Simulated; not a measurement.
# Cs2I6Au2, a composed functional: a self-consistent calculation at fixed positions

Program: an electronic-structure code (development build), plane waves with its own PAW datasets. The cell is a known structure type with other elements put in, at an estimated volume, with no exact symmetry. It was generated, and needn't be a real material.

## Input

Lengths are in Å, energies in eV and positions fractional. Keys for the starting density, mixing and convergence are left out.

```yaml
crystal:
  lattice:
    - [4.04514681, 7.17441961, -0.12217789]
    - [-3.9949927, 7.14546347, -0.16940647]
    - [0.03938027, -0.14037108, 6.74599601]
  atoms:
    - { symbol: Cs, position: [0.322606, 0.303984, 0.265107] }
    - { symbol: Cs, position: [0.671382, 0.667748, 0.772407] }
    - { symbol: I, position: [0.187129, 0.639209, 0.754633] }
    - { symbol: I, position: [0.31838, 0.881498, 0.296931] }
    - { symbol: I, position: [0.174649, 0.165528, 0.785307] }
    - { symbol: I, position: [0.844031, 0.303113, 0.246824] }
    - { symbol: I, position: [0.704042, 0.168426, 0.755853] }
    - { symbol: I, position: [0.805802, 0.825338, 0.254213] }
    - { symbol: Au, position: [0.993129, 0.030289, 0.001369] }
    - { symbol: Au, position: [0.025485, 0.998179, 0.549127] }
kpoints:
  mp_grid: { grid: [3, 3, 3], shift: [0.5, 0.0, 0.0] }
magnetization:
  spin_polarized: false
scf:
  occupations: { method: fermi_dirac }
  lower_state_search: "off"
hamiltonian:
  pseudopotentials: { kind: paw }
  xc:
    exchange: { pbe: { weight: 1.0, kappa: 0.805, mu: 0.2192 } }
    correlation: pbesol
basis:
  ecutwfc: 420
```

## Result

- Free energy: -82832.8965 eV per cell, -8283.2897 eV per atom (its zero depends on the PAW datasets)
- Energy extrapolated to zero smearing: -82832.7991 eV per cell
- Valence electrons: 158
- k-points at the start of the run: 14
- Spin: not polarised

Electrons near each atom are the smooth valence density's integral over a sphere (radii in Å: Cs 1.40, I 1.40, Au 1.40). The spheres may overlap, only waves up to 11 Å⁻¹ are summed, and the values aren't ionic charges.

| Atom | Electrons |
|---|---|
| Cs 1 | 6.69 |
| Cs 2 | 6.68 |
| I 3 | 15.07 |
| I 4 | 15.11 |
| I 5 | 15.16 |
| I 6 | 15.19 |
| I 7 | 15.17 |
| I 8 | 15.07 |
| Au 9 | 17.92 |
| Au 10 | 17.84 |

Long-wave Fourier components of the smooth valence density, as the integral over the cell of the density times exp(-iG·r), in electrons:

| h k l | d, Å | Re | Im |
|---|---|---|---|
| 1 1 0 | 7.155 | 38.3 | -9.84 |
| 1 0 0 | 7.032 | 43.6 | -2.00 |
| 0 1 0 | 6.987 | 46.8 | -8.69 |
| 0 0 1 | 6.741 | 0.95 | 5.17 |
| 1 1 -1 | 5.011 | 13.3 | -11.0 |
| 0 1 -1 | 4.927 | -12.3 | -4.89 |
| 1 0 -1 | 4.890 | -10.8 | 0.22 |
| 1 0 1 | 4.843 | 18.4 | 10.1 |
| 1 1 1 | 4.809 | -15.7 | 11.5 |
| 0 1 1 | 4.779 | 9.36 | -10.9 |
| 2 1 0 | 4.116 | 14.5 | -1.51 |
| 1 2 0 | 4.089 | 10.8 | -23.8 |
| 1 -1 0 | 4.020 | 14.4 | 5.89 |
| 2 2 0 | 3.578 | -1.60 | -6.19 |

This state isn't known to be the ground state.
